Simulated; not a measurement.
# Bi2K6, r2SCAN: a self-consistent calculation at fixed positions

Program: an electronic-structure code (development build), plane waves with its own PAW datasets. The cell matches entry 1010295 of the Crystallography Open Database, at 1.018 times its volume per atom.

## Input

Lengths are in Å, energies in eV and positions fractional. Keys for the starting density, mixing and convergence are left out.

```yaml
crystal:
  lattice:
    - [6.21434133, 0.0, 0.0]
    - [-3.10717067, 5.38177249, 0.0]
    - [0.0, 0.0, 10.99731204]
  atoms:
    - { symbol: Bi, position: [0.3333, 0.6667, 0.25] }
    - { symbol: Bi, position: [0.6666, 0.3333, 0.75] }
    - { symbol: K, position: [0.0, 0.0, 0.25] }
    - { symbol: K, position: [0.0, 0.0, 0.75] }
    - { symbol: K, position: [0.3333, 0.6667, 0.583] }
    - { symbol: K, position: [0.6666, 0.3333, 0.083] }
    - { symbol: K, position: [0.3333, 0.6667, 0.917] }
    - { symbol: K, position: [0.6667, 0.3334, 0.417] }
kpoints:
  mp_grid: { grid: [4, 4, 2], shift: [0.0, 0.0, 0.5] }
magnetization:
  spin_polarized: false
scf:
  occupations: { method: fermi_dirac }
  lower_state_search: "off"
hamiltonian:
  pseudopotentials: { kind: paw }
  xc: r2scan
basis:
  ecutwfc: 500
```

## Result

- Free energy: -34081.0935 eV per cell, -4260.1367 eV per atom (its zero depends on the PAW datasets)
- Energy extrapolated to zero smearing: -34081.0897 eV per cell
- Valence electrons: 84
- k-points at the start of the run: 16
- Spin: not polarised

Electrons near each atom are the smooth valence density's integral over a sphere (radii in Å: Bi 1.40, K 1.40). The spheres may overlap, only waves up to 11 Å⁻¹ are summed, and the values aren't ionic charges.

| Atom | Electrons |
|---|---|
| Bi 1 | 12.89 |
| Bi 2 | 12.89 |
| K 3 | 7.84 |
| K 4 | 7.84 |
| K 5 | 7.82 |
| K 6 | 7.82 |
| K 7 | 7.82 |
| K 8 | 7.82 |

Long-wave Fourier components of the smooth valence density, as its integral over the cell times exp(-iG·r), in electrons:

| h k l | d, Å | Re | Im |
|---|---|---|---|
| 0 0 2 | 5.499 | -25.0 | 0.00 |
| 1 -1 0 | 5.382 | -12.5 | -0.01 |
| 1 0 0 | 5.382 | -12.5 | -0.01 |
| 0 1 0 | 5.382 | -12.4 | 0.00 |
| 1 -1 1 | 4.834 | 8.53 | 0.00 |
| 1 -1 -1 | 4.834 | -8.53 | 0.00 |
| 1 0 1 | 4.834 | -8.53 | -0.01 |
| 1 0 -1 | 4.834 | 8.53 | 0.00 |
| 0 1 1 | 4.834 | 8.54 | 0.00 |
| 0 1 -1 | 4.834 | -8.53 | 0.00 |
| 1 -1 2 | 3.846 | -8.30 | 0.00 |
| 1 -1 -2 | 3.846 | -8.30 | 0.00 |
| 1 0 2 | 3.846 | -8.30 | 0.00 |
| 1 0 -2 | 3.846 | -8.30 | 0.00 |

This state isn't known to be the ground state.
